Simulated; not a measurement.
# F6SiSr2, r2SCAN: a self-consistent calculation at fixed positions

Program: an electronic-structure code (development build), plane waves with its own PAW datasets. The cell is a slab in vacuum. It was generated, and needn't be a real material.

## Input

Lengths are in Å, energies in eV and positions fractional. Keys for the starting density, mixing and convergence are left out.

```yaml
crystal:
  lattice:
    - [5.6878, 0.0, 0.0]
    - [0.053173, -8.05431, 0.0]
    - [0.0, 0.0, 19.0631755]
  atoms:
    - { symbol: F, position: [0.908505, 0.305325, 0.44788098] }
    - { symbol: F, position: [0.555967, 0.610439, 0.55411416] }
    - { symbol: F, position: [0.867365, 0.908659, 0.46138729] }
    - { symbol: F, position: [0.679359, 0.108838, 0.52708432] }
    - { symbol: F, position: [0.086088, 0.085884, 0.52377739] }
    - { symbol: F, position: [0.168946, 0.616529, 0.53833576] }
    - { symbol: Si, position: [0.92535, 0.07008, 0.46310221] }
    - { symbol: Sr, position: [0.372065, 0.350881, 0.46978818] }
    - { symbol: Sr, position: [0.360668, 0.859689, 0.44588584] }
kpoints:
  mp_grid: { grid: [3, 3, 1], shift: [0.0, 0.5, 0.0] }
magnetization:
  spin_polarized: false
scf:
  occupations: { method: fermi_dirac }
  lower_state_search: "off"
hamiltonian:
  pseudopotentials: { kind: paw }
  xc: r2scan
efield:
  axis: 3
  dipole_correction: true
basis:
  ecutwfc: 500
```

## Result

- Free energy: -12609.4912 eV per cell, -1401.0546 eV per atom (its zero depends on the PAW datasets)
- Energy extrapolated to zero smearing: -12609.4321 eV per cell
- Valence electrons: 66
- k-points at the start of the run: 5
- Spin: not polarised

Electrons near each atom are the smooth valence density's integral over a sphere (radii in Å: F 0.96, Si 1.40, Sr 1.40). The spheres may overlap, only waves up to 11 Å⁻¹ are summed, and the values aren't ionic charges.

| Atom | Electrons |
|---|---|
| F 1 | 6.72 |
| F 2 | 6.59 |
| F 3 | 7.02 |
| F 4 | 6.73 |
| F 5 | 6.92 |
| F 6 | 6.60 |
| Si 7 | 8.76 |
| Sr 8 | 7.86 |
| Sr 9 | 7.88 |

Long-wave Fourier components of the smooth valence density, as its integral over the cell times exp(-iG·r), in electrons:

| h k l | d, Å | Re | Im |
|---|---|---|---|
| 0 0 1 | 19.063 | -62.9 | -3.32 |
| 0 0 2 | 9.532 | 54.2 | 5.51 |
| 0 1 0 | 8.054 | 7.21 | -3.14 |
| 0 1 1 | 7.419 | -9.21 | -0.28 |
| 0 1 -1 | 7.419 | -4.78 | 6.87 |
| 0 0 3 | 6.354 | -42.0 | -6.09 |
| 0 1 2 | 6.152 | 10.5 | 2.57 |
| 0 1 -2 | 6.152 | 2.42 | -10.0 |
| 1 0 0 | 5.688 | 2.54 | -2.20 |
| 1 0 1 | 5.450 | -2.80 | 0.00 |
| 1 0 -1 | 5.450 | -2.43 | 4.13 |
| 0 1 3 | 4.989 | -11.2 | -3.35 |
| 0 1 -3 | 4.989 | -0.70 | 11.9 |
| 1 0 2 | 4.884 | 2.97 | 2.01 |

This state isn't known to be the ground state.
